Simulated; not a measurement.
# Ga5ZrTi, r2SCAN: a self-consistent calculation at fixed positions

Program: an electronic-structure code (development build), plane waves with its own PAW datasets. The cell is a known structure type with other elements put in, at an estimated volume. It was generated, and needn't be a real material.

## Input

Lengths are in Å, energies in eV and positions fractional. Keys for the starting density, mixing and convergence are left out.

```yaml
crystal:
  lattice:
    - [4.247572, 0.0, 0.0]
    - [0.0, 4.247572, 0.0]
    - [0.0, 0.0, 6.746144]
  atoms:
    - { symbol: Ga, position: [0.0, 0.5, 0.3048] }
    - { symbol: Ga, position: [0.5, 0.0, 0.3048] }
    - { symbol: Ga, position: [0.0, 0.5, 0.6952] }
    - { symbol: Ga, position: [0.5, 0.0, 0.6952] }
    - { symbol: Zr, position: [0.0, 0.0, 0.0] }
    - { symbol: Ti, position: [0.0, 0.0, 0.5] }
    - { symbol: Ga, position: [0.5, 0.5, 0.0] }
kpoints:
  mp_grid: { grid: [4, 4, 3], shift: [0.5, 0.5, 0.5] }
magnetization:
  spin_polarized: false
scf:
  occupations: { method: fermi_dirac }
  lower_state_search: "off"
hamiltonian:
  pseudopotentials: { kind: paw }
  xc: r2scan
basis:
  ecutwfc: 500
```

## Result

- Free energy: -25652.8328 eV per cell, -3664.6904 eV per atom (its zero depends on the PAW datasets)
- Energy extrapolated to zero smearing: -25652.7698 eV per cell
- Valence electrons: 89
- k-points at the start of the run: 6
- Spin: not polarised

Electrons near each atom are the smooth valence density's integral over a sphere (radii in Å: Ga 1.40, Zr 1.40, Ti 1.40). The spheres may overlap, only waves up to 11 Å⁻¹ are summed, and the values aren't ionic charges.

| Atom | Electrons |
|---|---|
| Ga 1 | 12.19 |
| Ga 2 | 12.19 |
| Ga 3 | 12.19 |
| Ga 4 | 12.19 |
| Zr 5 | 9.87 |
| Ti 6 | 11.46 |
| Ga 7 | 11.95 |

Long-wave Fourier components of the smooth valence density, as its integral over the cell times exp(-iG·r), in electrons:

| h k l | d, Å | Re | Im |
|---|---|---|---|
| 0 0 1 | 6.746 | -4.73 | 0.00 |
| 0 1 0 | 4.248 | 6.76 | 0.00 |
| 1 0 0 | 4.248 | 6.76 | 0.00 |
| 0 1 1 | 3.594 | -11.2 | 0.00 |
| 0 1 -1 | 3.594 | -11.2 | 0.00 |
| 1 0 1 | 3.594 | -11.2 | 0.00 |
| 1 0 -1 | 3.594 | -11.2 | 0.00 |
| 0 0 2 | 3.373 | -5.45 | 0.00 |
| 1 1 0 | 3.003 | -14.1 | 0.00 |
| 1 -1 0 | 3.003 | -14.1 | 0.00 |
| 1 1 1 | 2.744 | 18.7 | 0.00 |
| 1 1 -1 | 2.744 | 18.7 | 0.00 |
| 1 -1 1 | 2.744 | 18.7 | 0.00 |
| 1 -1 -1 | 2.744 | 18.7 | 0.00 |

This state isn't known to be the ground state.
